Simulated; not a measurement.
# Ag2Sm2P4, PBE: a self-consistent calculation at fixed positions

Program: an electronic-structure code (development build), plane waves with its own PAW datasets. The cell is a known structure type with other elements put in, then strained and with its atoms displaced. It was generated, and needn't be a real material.

## Input

Lengths are in Å, energies in eV and positions fractional. Keys for the starting density, mixing and convergence are left out.

```yaml
crystal:
  lattice:
    - [3.95597, -0.013384, -0.043278]
    - [-0.013384, 3.747766, 0.060514]
    - [-0.107098, 0.149751, 9.816769]
  atoms:
    - { symbol: Ag, position: [0.749064, 0.253674, 9.1e-05] }
    - { symbol: Ag, position: [0.248213, 0.766915, 0.001443] }
    - { symbol: Sm, position: [0.245707, 0.248391, 0.765885] }
    - { symbol: Sm, position: [0.751222, 0.76515, 0.235548] }
    - { symbol: P, position: [0.242528, 0.250798, 0.323999] }
    - { symbol: P, position: [0.746318, 0.74928, 0.677719] }
    - { symbol: P, position: [0.753983, 0.24965, 0.502316] }
    - { symbol: P, position: [0.245429, 0.741411, 0.500088] }
kpoints:
  mp_grid: { grid: [5, 5, 2], shift: [0.0, 0.5, 0.5] }
magnetization:
  spin_polarized: false
scf:
  occupations: { method: fermi_dirac }
  lower_state_search: "off"
hamiltonian:
  pseudopotentials: { kind: paw }
  xc: pbe
basis:
  ecutwfc: 420
```

## Result

- Free energy: -34684.9583 eV per cell, -4335.6198 eV per atom (its zero depends on the PAW datasets)
- Energy extrapolated to zero smearing: -34684.2348 eV per cell
- Valence electrons: 90
- k-points at the start of the run: 25
- Spin: not polarised

Electrons near each atom are the smooth valence density's integral over a sphere (radii in Å: Ag 1.40, Sm 1.40, P 1.39). The spheres may overlap, only waves up to 11 Å⁻¹ are summed, and the values aren't ionic charges.

| Atom | Electrons |
|---|---|
| Ag 1 | 18.22 |
| Ag 2 | 18.22 |
| Sm 3 | 13.84 |
| Sm 4 | 13.84 |
| P 5 | 4.62 |
| P 6 | 4.62 |
| P 7 | 4.47 |
| P 8 | 4.46 |

Long-wave Fourier components of the smooth valence density, as its integral over the cell times exp(-iG·r), in electrons:

| h k l | d, Å | Re | Im |
|---|---|---|---|
| 0 0 1 | 9.811 | 26.1 | -0.10 |
| 0 0 2 | 4.906 | 10.6 | -0.15 |
| 1 0 0 | 3.955 | 0.69 | 0.01 |
| 0 1 0 | 3.746 | 2.15 | -0.13 |
| 1 0 -1 | 3.696 | -15.9 | -0.10 |
| 1 0 1 | 3.641 | 15.6 | -0.03 |
| 0 1 1 | 3.537 | 17.1 | -1.01 |
| 0 1 -1 | 3.464 | -14.1 | 0.71 |
| 0 0 3 | 3.270 | 21.6 | -0.29 |
| 1 0 -2 | 3.112 | -6.34 | -0.20 |
| 1 0 2 | 3.047 | 5.79 | 0.07 |
| 0 1 2 | 3.023 | 6.29 | -0.24 |
| 0 1 -2 | 2.933 | -5.85 | 0.05 |
| 1 -1 0 | 2.729 | -7.56 | -0.71 |

This state isn't known to be the ground state.
